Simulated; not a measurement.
# H2Fe2O3, r2SCAN +U with spin-orbit coupling: a self-consistent calculation at fixed positions

Program: an electronic-structure code (development build), plane waves with its own PAW datasets. The cell is a crystal's, with a point defect. It was generated, and needn't be a real material.

## Input

Lengths are in Å, energies in eV and positions fractional. Keys for the starting density, mixing and convergence are left out.

```yaml
crystal:
  lattice:
    - [2.994828, 0.072972, 0.101593]
    - [1.34825, -6.284459, -0.128801]
    - [-0.128486, -0.111118, -3.94447]
  atoms:
    - { symbol: H, position: [0.04716, 0.015646, 0.006007] }
    - { symbol: H, position: [0.997361, 0.998704, 0.484463] }
    - { symbol: Fe, position: [0.322302, 0.3337, 0.750827], spin: 4, spin_axis: [-0.03254, -0.02814, -0.99907] }
    - { symbol: Fe, position: [0.73321, 0.648943, 0.318308], spin: 4, spin_axis: [-0.03254, -0.02814, -0.99907] }
    - { symbol: O, position: [0.64551, 0.580858, 0.718716] }
    - { symbol: O, position: [0.304376, 0.380706, 0.213781] }
    - { symbol: O, position: [0.075485, 0.867185, 0.298951] }
kpoints:
  mp_grid: { grid: [6, 3, 5], shift: [0.0, 0.0, 0.5] }
magnetization:
  noncollinear: true
  spin_orbit: true
scf:
  occupations: { method: fermi_dirac }
hamiltonian:
  pseudopotentials: { kind: paw_fr }
  xc: r2scan
  hubbard:
    projectors: all-electron-ortho-atomic
    sites: [{ species: Fe, l: d, u_eff: 1.34 }]
basis:
  ecutwfc: 500
```

## Result

- Free energy: -10701.7855 eV per cell, -1528.8265 eV per atom (its zero depends on the PAW datasets)
- Energy extrapolated to zero smearing: -10701.7690 eV per cell
- Valence electrons: 52
- k-points at the start of the run: 90
- Spin: spinor wavefunctions
- Total spin moment of the cell: about (-0.3, -0.2, -8.2) μB

Electrons near each atom are the smooth valence density's integral over a sphere (radii in Å: H 0.66, Fe 1.40, O 0.95). The spheres may overlap, only waves up to 11 Å⁻¹ are summed, and the values aren't ionic charges. The spin moments are the program's own, under a smooth weight round each atom that overlaps its neighbours', so an atom can show some of a neighbour's spin and they needn't add up to the total.

| Atom | Electrons | Spin moment (x, y, z), μB |
|---|---|---|
| H 1 | 0.49 | 0.01, 0.01, 0.22 |
| H 2 | 0.69 | 0.00, 0.00, 0.04 |
| Fe 3 | 15.49 | -0.11, -0.10, -3.44 |
| Fe 4 | 16.13 | -0.13, -0.11, -3.88 |
| O 5 | 5.81 | -0.03, -0.03, -1.03 |
| O 6 | 5.67 | -0.02, -0.02, -0.61 |
| O 7 | 5.75 | -0.01, -0.01, -0.27 |

Eigenvalues of the Hubbard occupation matrices (spin and orbital together):

- Fe 3 3d: 0.06 0.07 0.12 0.22 0.83 0.94 0.98 0.99 1.00 1.00
- Fe 4 3d: 0.08 0.16 0.21 0.26 0.29 0.98 0.99 0.99 1.00 1.00

Long-wave Fourier components of the smooth valence density, as its integral over the cell times exp(-iG·r), in electrons:

| h k l | d, Å | Re | Im |
|---|---|---|---|
| 0 1 0 | 6.308 | -19.5 | 2.02 |
| 0 0 1 | 3.933 | -6.49 | -3.56 |
| 0 1 1 | 3.422 | 19.0 | -9.91 |
| 0 1 -1 | 3.259 | -14.5 | -3.00 |
| 0 2 0 | 3.154 | -5.71 | 4.18 |
| 1 0 0 | 2.937 | -5.30 | -1.77 |
| 1 1 0 | 2.878 | -10.3 | 2.69 |
| 0 2 1 | 2.529 | -5.63 | 4.07 |
| 1 -1 0 | 2.489 | 27.5 | -7.87 |
| 1 0 -1 | 2.444 | -10.1 | 2.54 |
| 0 2 -1 | 2.398 | 7.55 | 4.42 |
| 1 2 0 | 2.385 | 26.0 | 3.97 |
| 1 1 -1 | 2.380 | 7.25 | 3.98 |
| 1 0 1 | 2.272 | 9.02 | -12.1 |

This state isn't known to be the ground state.
